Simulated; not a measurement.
# SnB2F6Mg, r2SCAN: a self-consistent calculation at fixed positions

Program: an electronic-structure code (development build), plane waves with its own PAW datasets. The cell is a known structure type with other elements put in, then strained and with its atoms displaced. It was generated, and needn't be a real material.

## Input

Lengths are in Å, energies in eV and positions fractional. Keys for the starting density, mixing and convergence are left out.

```yaml
crystal:
  lattice:
    - [2.330357, 4.349217, 0.019857]
    - [-2.645597, 4.531221, 0.060853]
    - [-2.583862, 1.620339, 5.186045]
  atoms:
    - { symbol: Sn, position: [0.497809, 0.987799, 0.490427] }
    - { symbol: B, position: [0.264659, 0.485077, 0.78654] }
    - { symbol: B, position: [0.751216, 0.519549, 0.192831] }
    - { symbol: F, position: [0.531958, 0.230613, 0.712344] }
    - { symbol: F, position: [0.22033, 0.794466, 0.716277] }
    - { symbol: F, position: [0.964527, 0.504357, 0.755539] }
    - { symbol: F, position: [0.472168, 0.744747, 0.250614] }
    - { symbol: F, position: [0.787305, 0.218182, 0.283582] }
    - { symbol: F, position: [0.026127, 0.499035, 0.268437] }
    - { symbol: Mg, position: [0.025105, 0.993197, 0.015852] }
kpoints:
  mp_grid: { grid: [5, 5, 4], shift: [0.0, 0.0, 0.5] }
magnetization:
  spin_polarized: false
scf:
  occupations: { method: fermi_dirac }
  lower_state_search: "off"
hamiltonian:
  pseudopotentials: { kind: paw }
  xc: r2scan
basis:
  ecutwfc: 500
```

## Result

- Free energy: -13132.2155 eV per cell, -1313.2215 eV per atom (its zero depends on the PAW datasets)
- Energy extrapolated to zero smearing: -13132.1898 eV per cell
- Valence electrons: 72
- k-points at the start of the run: 50
- Spin: not polarised

Electrons near each atom are the smooth valence density's integral over a sphere (radii in Å: Sn 1.40, B 1.15, F 0.96, Mg 1.40). The spheres may overlap, only waves up to 11 Å⁻¹ are summed, and the values aren't ionic charges.

| Atom | Electrons |
|---|---|
| Sn 1 | 12.31 |
| B 2 | 4.59 |
| B 3 | 5.55 |
| F 4 | 6.80 |
| F 5 | 6.91 |
| F 6 | 6.87 |
| F 7 | 6.89 |
| F 8 | 6.94 |
| F 9 | 6.91 |
| Mg 10 | 8.82 |

Long-wave Fourier components of the smooth valence density, as its integral over the cell times exp(-iG·r), in electrons:

| h k l | d, Å | Re | Im |
|---|---|---|---|
| 0 0 1 | 5.151 | -5.80 | -1.59 |
| 0 1 1 | 4.322 | -3.25 | 0.85 |
| 1 1 0 | 4.239 | -0.89 | -2.68 |
| 1 0 0 | 4.053 | -0.38 | -0.79 |
| 1 1 1 | 3.873 | 2.50 | -2.29 |
| 0 1 0 | 3.832 | 5.46 | 1.08 |
| 1 0 -1 | 3.701 | 7.42 | -0.48 |
| 0 1 2 | 2.957 | 26.1 | -2.03 |
| 1 1 -1 | 2.887 | 22.8 | -0.60 |
| 1 0 1 | 2.838 | 22.4 | -1.30 |
| 1 2 1 | 2.623 | 3.47 | 1.63 |
| 0 0 2 | 2.575 | -15.5 | -1.33 |
| 1 1 2 | 2.556 | -0.42 | -3.95 |
| 0 1 -1 | 2.515 | -1.81 | 0.91 |

This state isn't known to be the ground state.
